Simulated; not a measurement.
# CsHgCl3, a composed functional with spin-orbit coupling: a self-consistent calculation at fixed positions

Program: an electronic-structure code (development build), plane waves with its own PAW datasets. The cell is a known structure type with other elements put in, then strained and with its atoms displaced. It was generated, and needn't be a real material.

## Input

Lengths are in Å, energies in eV and positions fractional. Keys for the starting density, mixing and convergence are left out.

```yaml
crystal:
  lattice:
    - [5.55389, -0.00165, -5.5e-05]
    - [-0.00165, 5.557716, -0.000673]
    - [-5.6e-05, -0.000677, 5.585618]
  atoms:
    - { symbol: Cs, position: [0.028521, 0.007048, 0.000744] }
    - { symbol: Hg, position: [0.503525, 0.491268, 0.523709] }
    - { symbol: Cl, position: [0.496353, 0.49921, 0.964428] }
    - { symbol: Cl, position: [0.987, 0.497634, 0.484076] }
    - { symbol: Cl, position: [0.48772, 0.015208, 0.491181] }
kpoints:
  mp_grid: { grid: [2, 2, 2], shift: [0, 0, 0] }
magnetization:
  noncollinear: true
  spin_orbit: true
scf:
  occupations: { method: fermi_dirac, width: 0.0128 }
hamiltonian:
  pseudopotentials: { kind: paw_fr }
  xc:
    exchange: pbe
    correlation: pbe
    exx: { coeff: 0.231, omega: 0.288 }
basis:
  ecutwfc: 420
```

## Result

The hybrid ran on the mesh above. Its free energy and density were then corrected to a 3×3×3 mesh, by adding the change that a PBE run showed between the two meshes.

- Free energy: -22753.6282 eV per cell, -4550.7256 eV per atom (its zero depends on the PAW datasets)
- Valence electrons: 50
- k-points at the start of the run: 8
- Spin: spinor wavefunctions, with every site's spin moment under 0.01 μB

Electrons near each atom are the smooth valence density's integral over a sphere (radii in Å: Cs 1.40, Hg 1.40, Cl 1.28). The spheres may overlap, only waves up to 11 Å⁻¹ are summed, and the values aren't ionic charges.

| Atom | Electrons |
|---|---|
| Cs 1 | 6.67 |
| Hg 2 | 18.31 |
| Cl 3 | 6.21 |
| Cl 4 | 6.18 |
| Cl 5 | 6.19 |

Long-wave Fourier components of the smooth valence density, as its integral over the cell times exp(-iG·r), in electrons:

| h k l | d, Å | Re | Im |
|---|---|---|---|
| 0 0 1 | 5.586 | -16.6 | 2.91 |
| 0 1 0 | 5.558 | -16.6 | -1.90 |
| 1 0 0 | 5.554 | -16.6 | -0.83 |
| 0 1 -1 | 3.940 | 14.4 | 4.23 |
| 0 1 1 | 3.939 | 14.6 | -1.99 |
| 1 0 -1 | 3.938 | 14.5 | 2.26 |
| 1 0 1 | 3.938 | 14.5 | -4.82 |
| 1 -1 0 | 3.930 | 14.5 | -2.84 |
| 1 1 0 | 3.927 | 14.4 | -0.77 |
| 1 -1 1 | 3.214 | 1.93 | 4.97 |
| 1 -1 -1 | 3.214 | 1.80 | -1.86 |
| 1 1 -1 | 3.213 | 1.95 | -4.20 |
| 1 1 1 | 3.212 | 1.70 | 2.65 |
| 0 0 2 | 2.793 | 22.8 | -1.13 |

This state isn't known to be the ground state.
